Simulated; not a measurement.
# O8Ag8K8, a composed functional: a self-consistent calculation at fixed positions

Program: an electronic-structure code (development build), plane waves with its own PAW datasets. The cell is a slab in vacuum. It was generated, and needn't be a real material.

## Input

Lengths are in Å, energies in eV and positions fractional. Keys for the starting density, mixing and convergence are left out.

```yaml
crystal:
  lattice:
    - [7.279105, 0.0, 0.0]
    - [-2.094171, 4.923734, 0.0]
    - [0.0, 0.0, 29.18547475]
  atoms:
    - { symbol: O, position: [0.247597, 0.38236, 0.30995744] }
    - { symbol: O, position: [0.22885, 0.820096, 0.55508684] }
    - { symbol: O, position: [0.811321, 0.594423, 0.31491523] }
    - { symbol: O, position: [0.790865, 0.131856, 0.54901545] }
    - { symbol: O, position: [0.799724, 0.640595, 0.45452706] }
    - { symbol: O, position: [0.85919, 0.171031, 0.69103894] }
    - { symbol: O, position: [0.239856, 0.437914, 0.45521746] }
    - { symbol: O, position: [0.227759, 0.860389, 0.68666123] }
    - { symbol: Ag, position: [0.541062, 0.556517, 0.29124077] }
    - { symbol: Ag, position: [0.520359, 0.049349, 0.55192186] }
    - { symbol: Ag, position: [0.80254, 0.685141, 0.37984653] }
    - { symbol: Ag, position: [0.810762, 0.186535, 0.62019226] }
    - { symbol: Ag, position: [0.546295, 0.530862, 0.46110612] }
    - { symbol: Ag, position: [0.487295, 0.062569, 0.69594157] }
    - { symbol: Ag, position: [0.196999, 0.4053, 0.37098509] }
    - { symbol: Ag, position: [0.221673, 0.885372, 0.61736084] }
    - { symbol: K, position: [0.130366, 0.817137, 0.29804738] }
    - { symbol: K, position: [0.186907, 0.314062, 0.55230542] }
    - { symbol: K, position: [0.817557, 0.187639, 0.30016426] }
    - { symbol: K, position: [0.812877, 0.601969, 0.5511806] }
    - { symbol: K, position: [0.843087, 0.103827, 0.45408661] }
    - { symbol: K, position: [0.83653, 0.658138, 0.70875924] }
    - { symbol: K, position: [0.181234, 0.844897, 0.46132505] }
    - { symbol: K, position: [0.21304, 0.296747, 0.70082781] }
kpoints:
  mp_grid: { grid: [3, 4, 1], shift: [0.5, 0.0, 0.0] }
magnetization:
  spin_polarized: false
scf:
  occupations: { method: gaussian, width: 0.2786 }
  lower_state_search: "off"
hamiltonian:
  pseudopotentials: { kind: paw }
  xc:
    exchange: { pbe: { weight: 1.0, kappa: 1.257, mu: 0.1666 } }
    correlation: pbe
efield:
  axis: 3
  dipole_correction: true
basis:
  ecutwfc: 420
```

## Result

- Free energy: -77130.3081 eV per cell, -3213.7628 eV per atom (its zero depends on the PAW datasets)
- Energy extrapolated to zero smearing: -77130.2913 eV per cell
- Valence electrons: 272
- k-points at the start of the run: 7
- Spin: not polarised

Electrons near each atom are the smooth valence density's integral over a sphere (radii in Å: O 0.95, Ag 1.40, K 1.40). The spheres may overlap, only waves up to 11 Å⁻¹ are summed, and the values aren't ionic charges.

| Atom | Electrons |
|---|---|
| O 1 | 5.67 |
| O 2 | 5.71 |
| O 3 | 5.70 |
| O 4 | 5.69 |
| O 5 | 5.80 |
| O 6 | 5.50 |
| O 7 | 5.52 |
| O 8 | 5.74 |
| Ag 9 | 18.22 |
| Ag 10 | 18.63 |
| Ag 11 | 18.21 |
| Ag 12 | 18.15 |
| Ag 13 | 18.82 |
| Ag 14 | 18.46 |
| Ag 15 | 18.31 |
| Ag 16 | 18.54 |
| K 17 | 7.98 |
| K 18 | 7.90 |
| K 19 | 7.96 |
| K 20 | 7.94 |
| K 21 | 7.95 |
| K 22 | 7.86 |
| K 23 | 7.93 |
| K 24 | 7.97 |

Long-wave Fourier components of the smooth valence density, as its integral over the cell times exp(-iG·r), in electrons:

| h k l | d, Å | Re | Im |
|---|---|---|---|
| 0 0 1 | 29.186 | -179 | 1.74 |
| 0 0 2 | 14.593 | 6.31 | -6.72 |
| 0 0 3 | 9.729 | 64.8 | 10.6 |
| 0 0 4 | 7.296 | -10.4 | -8.09 |
| 1 0 0 | 6.698 | -8.05 | 7.01 |
| 1 0 1 | 6.529 | 12.4 | -8.94 |
| 1 0 -1 | 6.529 | -5.27 | -2.25 |
| 1 0 2 | 6.088 | -9.77 | 11.5 |
| 1 0 -2 | 6.088 | 7.00 | -3.10 |
| 0 0 5 | 5.837 | -40.6 | 1.52 |
| 1 0 3 | 5.517 | 16.3 | -12.2 |
| 1 0 -3 | 5.517 | 13.4 | 1.14 |
| 1 -1 0 | 5.012 | -1.65 | -10.8 |
| 1 -1 1 | 4.940 | 18.0 | -52.5 |

This state isn't known to be the ground state.
